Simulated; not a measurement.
# Cl6Cm2, PBE: a self-consistent calculation at fixed positions

Program: an electronic-structure code (development build), plane waves with its own PAW datasets. The cell is a known structure type with other elements put in, at an estimated volume. It was generated, and needn't be a real material.

## Input

Lengths are in Å, energies in eV and positions fractional. Keys for the starting density, mixing and convergence are left out.

```yaml
crystal:
  lattice:
    - [3.78124417, 0.0, 0.0]
    - [1.89062208, -5.85369575, 0.0]
    - [0.0, 0.0, -8.42951952]
  atoms:
    - { symbol: Cl, position: [0.5864, 0.8272, 0.75] }
    - { symbol: Cl, position: [0.4136, 0.1728, 0.25] }
    - { symbol: Cl, position: [0.1479, 0.7042, 0.4335] }
    - { symbol: Cl, position: [0.8521, 0.2958, 0.9335] }
    - { symbol: Cl, position: [0.8521, 0.2958, 0.5665] }
    - { symbol: Cl, position: [0.1479, 0.7042, 0.0665] }
    - { symbol: Cm, position: [0.2432, 0.5136, 0.75], spin: 7.0 }
    - { symbol: Cm, position: [0.7568, 0.4864, 0.25], spin: -7.0 }
kpoints:
  mp_grid: { grid: [5, 3, 2], shift: [0.0, 0.5, 0.5] }
magnetization:
  spin_polarized: true
scf:
  occupations: { method: gaussian, width: 0.0594 }
hamiltonian:
  pseudopotentials: { kind: paw }
  xc: pbe
basis:
  ecutwfc: 420
```

## Result

- Free energy: -38882.3837 eV per cell, -4860.2980 eV per atom (its zero depends on the PAW datasets)
- Energy extrapolated to zero smearing: -38882.3837 eV per cell
- Valence electrons: 78
- k-points at the start of the run: 8
- Spin: collinear
- Total spin moment of the cell: about 0.0 μB

Electrons near each atom are the smooth valence density's integral over a sphere (radii in Å: Cl 1.28, Cm 1.40). The spheres may overlap, only waves up to 11 Å⁻¹ are summed, and the values aren't ionic charges. The spin moments are the program's own, from other spheres that don't overlap.

| Atom | Electrons | Spin moment, μB |
|---|---|---|
| Cl 1 | 6.30 | 0.02 |
| Cl 2 | 6.30 | -0.02 |
| Cl 3 | 6.29 | -0.01 |
| Cl 4 | 6.29 | 0.01 |
| Cl 5 | 6.29 | 0.01 |
| Cl 6 | 6.29 | -0.01 |
| Cm 7 | 15.37 | 6.55 |
| Cm 8 | 15.37 | -6.55 |

Long-wave Fourier components of the smooth valence density, as its integral over the cell times exp(-iG·r), in electrons:

| h k l | d, Å | Re | Im |
|---|---|---|---|
| 0 1 0 | 5.854 | -30.3 | 0.00 |
| 0 1 1 | 4.808 | -3.53 | 0.00 |
| 0 1 -1 | 4.808 | 3.53 | 0.00 |
| 0 0 2 | 4.215 | -21.6 | 0.00 |
| 1 0 0 | 3.598 | 3.90 | 0.00 |
| 1 1 0 | 3.598 | 3.90 | 0.00 |
| 0 1 2 | 3.420 | 14.5 | 0.00 |
| 0 1 -2 | 3.420 | 14.5 | 0.00 |
| 1 0 1 | 3.309 | 11.4 | 0.00 |
| 1 0 -1 | 3.309 | -11.4 | 0.00 |
| 1 1 1 | 3.309 | -11.4 | 0.00 |
| 1 1 -1 | 3.309 | 11.4 | 0.00 |
| 0 2 0 | 2.927 | 3.35 | 0.00 |
| 0 2 1 | 2.765 | -4.90 | 0.00 |

This state isn't known to be the ground state. An open f shell has many self-consistent states, and a run often ends in a higher one.
